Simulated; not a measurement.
# LiCoO2, r2SCAN: a self-consistent calculation at fixed positions

Program: an electronic-structure code (development build), plane waves with its own PAW datasets. The cell is strained, with displaced atoms. It was generated, and needn't be a real material.

## Input

Lengths are in Å, energies in eV and positions fractional. Keys for the starting density, mixing and convergence are left out.

```yaml
crystal:
  lattice:
    - [1.434493, 2.449374, 0.002896]
    - [-1.445623, 2.455801, -0.054248]
    - [0.098775, -1.684381, 4.718932]
  atoms:
    - { symbol: Li, position: [0.509148, 0.532404, 0.506141] }
    - { symbol: Co, position: [0.938287, 0.019899, 0.99025] }
    - { symbol: O, position: [0.247672, 0.285621, 0.7758] }
    - { symbol: O, position: [0.699798, 0.712881, 0.190593] }
kpoints:
  mp_grid: { grid: [7, 7, 4], shift: [0.0, 0.0, 0.5] }
magnetization:
  spin_polarized: true
scf:
  occupations: { method: fermi_dirac }
hamiltonian:
  pseudopotentials: { kind: paw }
  xc: r2scan
basis:
  ecutwfc: 500
```

## Result

- Free energy: -6475.3049 eV per cell, -1618.8262 eV per atom (its zero depends on the PAW datasets)
- Energy extrapolated to zero smearing: -6475.3048 eV per cell
- Valence electrons: 32
- k-points at the start of the run: 98
- Spin: collinear, with every site's spin moment under 0.01 μB

Electrons near each atom are the smooth valence density's integral over a sphere (radii in Å: Li 1.40, Co 1.39, O 0.95). The spheres may overlap, only waves up to 11 Å⁻¹ are summed, and the values aren't ionic charges.

| Atom | Electrons |
|---|---|
| Li 1 | 3.27 |
| Co 2 | 17.99 |
| O 3 | 5.78 |
| O 4 | 5.79 |

Long-wave Fourier components of the smooth valence density, as its integral over the cell times exp(-iG·r), in electrons:

| h k l | d, Å | Re | Im |
|---|---|---|---|
| 0 0 1 | 4.698 | 15.1 | 1.30 |
| 1 0 0 | 2.451 | 7.52 | 4.11 |
| 0 1 0 | 2.430 | 7.67 | -1.04 |
| 1 1 -1 | 2.424 | 10.1 | 2.65 |
| 0 1 -1 | 2.379 | 4.93 | -1.55 |
| 0 0 2 | 2.349 | 6.15 | -0.14 |
| 1 0 -1 | 2.321 | 4.57 | 3.00 |
| 1 1 0 | 2.301 | 5.26 | 1.21 |
| 1 0 1 | 2.050 | 15.8 | 5.63 |
| 1 1 -2 | 2.033 | 17.2 | 0.84 |
| 0 1 1 | 1.990 | 16.2 | -0.38 |
| 0 1 -2 | 1.908 | 5.86 | -1.73 |
| 1 0 -2 | 1.840 | 5.18 | 2.41 |
| 1 1 1 | 1.831 | 3.97 | 2.38 |

This state isn't known to be the ground state.
